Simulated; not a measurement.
# Ga2N2, r2SCAN: a self-consistent calculation at fixed positions

Program: an electronic-structure code (development build), plane waves with its own PAW datasets. The cell is strained, with displaced atoms. It was generated, and needn't be a real material.

## Input

Lengths are in Å, energies in eV and positions fractional. Keys for the starting density, mixing and convergence are left out.

```yaml
crystal:
  lattice:
    - [1.513648, 2.761205, -0.073717]
    - [-1.585241, 2.802539, -0.052951]
    - [-0.033734, -0.118805, 5.215405]
  atoms:
    - { symbol: Ga, position: [0.16746, 0.412934, 0.982721] }
    - { symbol: Ga, position: [0.64745, 0.682965, 0.51885] }
    - { symbol: "N", position: [0.324771, 0.361927, 0.405632] }
    - { symbol: "N", position: [0.629565, 0.687409, 0.850181] }
kpoints:
  mp_grid: { grid: [7, 7, 4], shift: [0.0, 0.5, 0.5] }
magnetization:
  spin_polarized: false
scf:
  occupations: { method: fermi_dirac, width: 0.0819 }
  lower_state_search: "off"
hamiltonian:
  pseudopotentials: { kind: paw }
  xc: r2scan
basis:
  ecutwfc: 500
```

## Result

- Free energy: -8350.1141 eV per cell, -2087.5285 eV per atom (its zero depends on the PAW datasets)
- Energy extrapolated to zero smearing: -8350.1141 eV per cell
- Valence electrons: 36
- k-points at the start of the run: 98
- Spin: not polarised

Electrons near each atom are the smooth valence density's integral over a sphere (radii in Å: Ga 1.40, N 1.02). The spheres may overlap, only waves up to 11 Å⁻¹ are summed, and the values aren't ionic charges.

| Atom | Electrons |
|---|---|
| Ga 1 | 13.19 |
| Ga 2 | 13.57 |
| N 3 | 5.02 |
| N 4 | 5.41 |

Long-wave Fourier components of the smooth valence density, as its integral over the cell times exp(-iG·r), in electrons:

| h k l | d, Å | Re | Im |
|---|---|---|---|
| 0 0 1 | 5.211 | -1.13 | 3.63 |
| 1 1 0 | 2.779 | -14.4 | -3.39 |
| 0 1 0 | 2.737 | -14.2 | 3.96 |
| 1 0 0 | 2.676 | -4.58 | -1.01 |
| 0 0 2 | 2.606 | 16.5 | 5.73 |
| 1 1 -1 | 2.500 | -7.09 | 8.73 |
| 0 1 -1 | 2.433 | 1.13 | -7.02 |
| 1 0 -1 | 2.414 | 11.7 | -8.87 |
| 0 1 1 | 2.413 | -6.42 | -9.02 |
| 1 1 1 | 2.407 | 1.09 | 5.50 |
| 1 0 1 | 2.348 | 5.41 | -10.7 |
| 1 1 -2 | 1.946 | -7.09 | 0.66 |
| 1 0 -2 | 1.899 | -3.29 | -1.22 |
| 0 1 -2 | 1.897 | -10.3 | 3.85 |

This state isn't known to be the ground state.
